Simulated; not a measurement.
# Ni2P4, PBEsol: a self-consistent calculation at fixed positions

Program: an electronic-structure code (development build), plane waves with its own PAW datasets. The cell is a crystal's, with a point defect. It was generated, and needn't be a real material.

## Input

Lengths are in Å, energies in eV and positions fractional. Keys for the starting density, mixing and convergence are left out.

```yaml
crystal:
  lattice:
    - [5.066485, 0.035431, 0.016047]
    - [0.039954, 5.69011, -0.04242]
    - [0.00866, -0.0203, 2.745736]
  atoms:
    - { symbol: Ni, position: [0.003428, 0.977214, 0.99168] }
    - { symbol: P, position: [0.507242, 0.502699, 0.466447] }
    - { symbol: P, position: [0.242158, 0.364816, 0.971005] }
    - { symbol: Ni, position: [0.801031, 0.631152, 0.898402] }
    - { symbol: P, position: [0.68683, 0.17437, 0.345153] }
    - { symbol: P, position: [0.308774, 0.844542, 0.535666] }
kpoints:
  mp_grid: { grid: [4, 3, 7], shift: [0.5, 0.5, 0.0] }
magnetization:
  spin_polarized: false
scf:
  occupations: { method: fermi_dirac }
  lower_state_search: "off"
hamiltonian:
  pseudopotentials: { kind: paw }
  xc: pbesol
basis:
  ecutwfc: 420
```

## Result

- Free energy: -14567.8057 eV per cell, -2427.9676 eV per atom (its zero depends on the PAW datasets)
- Energy extrapolated to zero smearing: -14567.7505 eV per cell
- Valence electrons: 56
- k-points at the start of the run: 42
- Spin: not polarised

Electrons near each atom are the smooth valence density's integral over a sphere (radii in Å: Ni 1.38, P 1.39). The spheres may overlap, only waves up to 11 Å⁻¹ are summed, and the values aren't ionic charges.

| Atom | Electrons |
|---|---|
| Ni 1 | 18.26 |
| P 2 | 6.16 |
| P 3 | 5.06 |
| Ni 4 | 17.97 |
| P 5 | 4.79 |
| P 6 | 4.85 |

Long-wave Fourier components of the smooth valence density, as its integral over the cell times exp(-iG·r), in electrons:

| h k l | d, Å | Re | Im |
|---|---|---|---|
| 0 1 0 | 5.689 | 2.69 | 11.5 |
| 1 0 0 | 5.066 | 15.3 | 11.6 |
| 1 1 0 | 3.810 | 4.93 | -3.03 |
| 1 -1 0 | 3.757 | 21.3 | -14.2 |
| 0 2 0 | 2.845 | 11.7 | -7.79 |
| 0 0 1 | 2.745 | 21.3 | 7.55 |
| 2 0 0 | 2.533 | 0.91 | 6.63 |
| 1 2 0 | 2.495 | 25.2 | -1.55 |
| 0 1 -1 | 2.487 | 11.2 | 12.4 |
| 1 -2 0 | 2.466 | -3.50 | -0.85 |
| 0 1 1 | 2.458 | -1.22 | 3.36 |
| 1 0 1 | 2.420 | 10.9 | 11.6 |
| 1 0 -1 | 2.407 | 22.3 | 5.01 |
| 2 1 0 | 2.326 | 11.2 | -9.85 |

This state isn't known to be the ground state.
